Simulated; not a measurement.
# Se4Al2Cu2, BLYP: a self-consistent calculation at fixed positions

Program: an electronic-structure code (development build), plane waves with its own PAW datasets. The cell is a known structure type with other elements put in, at an estimated volume. It was generated, and needn't be a real material.

## Input

Lengths are in Å, energies in eV and positions fractional. Keys for the starting density, mixing and convergence are left out.

```yaml
crystal:
  lattice:
    - [0.0, 5.57098, 0.0]
    - [5.57098, 0.0, 0.0]
    - [2.78549, 2.78549, -5.464007]
  atoms:
    - { symbol: Se, position: [0.375, 0.395, 0.75] }
    - { symbol: Se, position: [0.605, 0.125, 0.25] }
    - { symbol: Se, position: [0.875, 0.855, 0.75] }
    - { symbol: Se, position: [0.145, 0.625, 0.25] }
    - { symbol: Al, position: [0.5, 0.5, 0.0] }
    - { symbol: Al, position: [0.25, 0.75, 0.5] }
    - { symbol: Cu, position: [0.0, 0.0, 0.0] }
    - { symbol: Cu, position: [0.75, 0.25, 0.5] }
kpoints:
  mp_grid: { grid: [4, 4, 4], shift: [0.0, 0.0, 0.0] }
magnetization:
  spin_polarized: false
scf:
  occupations: { method: methfessel_paxton, width: 0.0197 }
  lower_state_search: "off"
hamiltonian:
  pseudopotentials: { kind: paw }
  xc: blyp
basis:
  ecutwfc: 420
```

## Result

- Free energy: -36275.7115 eV per cell, -4534.4639 eV per atom (its zero depends on the PAW datasets)
- Energy extrapolated to zero smearing: -36275.7115 eV per cell
- Valence electrons: 108
- k-points at the start of the run: 13
- Spin: not polarised

Electrons near each atom are the smooth valence density's integral over a sphere (radii in Å: Se 1.40, Al 1.40, Cu 1.40). The spheres may overlap, only waves up to 11 Å⁻¹ are summed, and the values aren't ionic charges.

| Atom | Electrons |
|---|---|
| Se 1 | 15.31 |
| Se 2 | 15.31 |
| Se 3 | 15.31 |
| Se 4 | 15.31 |
| Al 5 | 2.47 |
| Al 6 | 2.47 |
| Cu 7 | 18.51 |
| Cu 8 | 18.51 |

Long-wave Fourier components of the smooth valence density, as its integral over the cell times exp(-iG·r), in electrons:

| h k l | d, Å | Re | Im |
|---|---|---|---|
| 0 1 0 | 4.963 | 13.1 | -13.1 |
| 0 1 1 | 4.963 | 13.1 | 13.1 |
| 1 0 0 | 4.963 | 13.1 | 13.1 |
| 1 0 1 | 4.963 | 13.1 | -13.1 |
| 1 1 0 | 3.195 | 31.2 | 45.2 |
| 1 1 2 | 3.195 | 31.2 | -45.2 |
| 1 -1 1 | 3.195 | 31.2 | 45.2 |
| 1 -1 -1 | 3.195 | 31.2 | -45.2 |
| 0 1 2 | 3.049 | 16.2 | -16.2 |
| 0 1 -1 | 3.049 | 16.2 | 16.2 |
| 1 0 2 | 3.049 | 16.2 | 16.2 |
| 1 0 -1 | 3.049 | 16.2 | -16.2 |
| 0 2 1 | 2.785 | -12.0 | 0.00 |
| 2 0 1 | 2.785 | -12.0 | 0.00 |

This state isn't known to be the ground state.
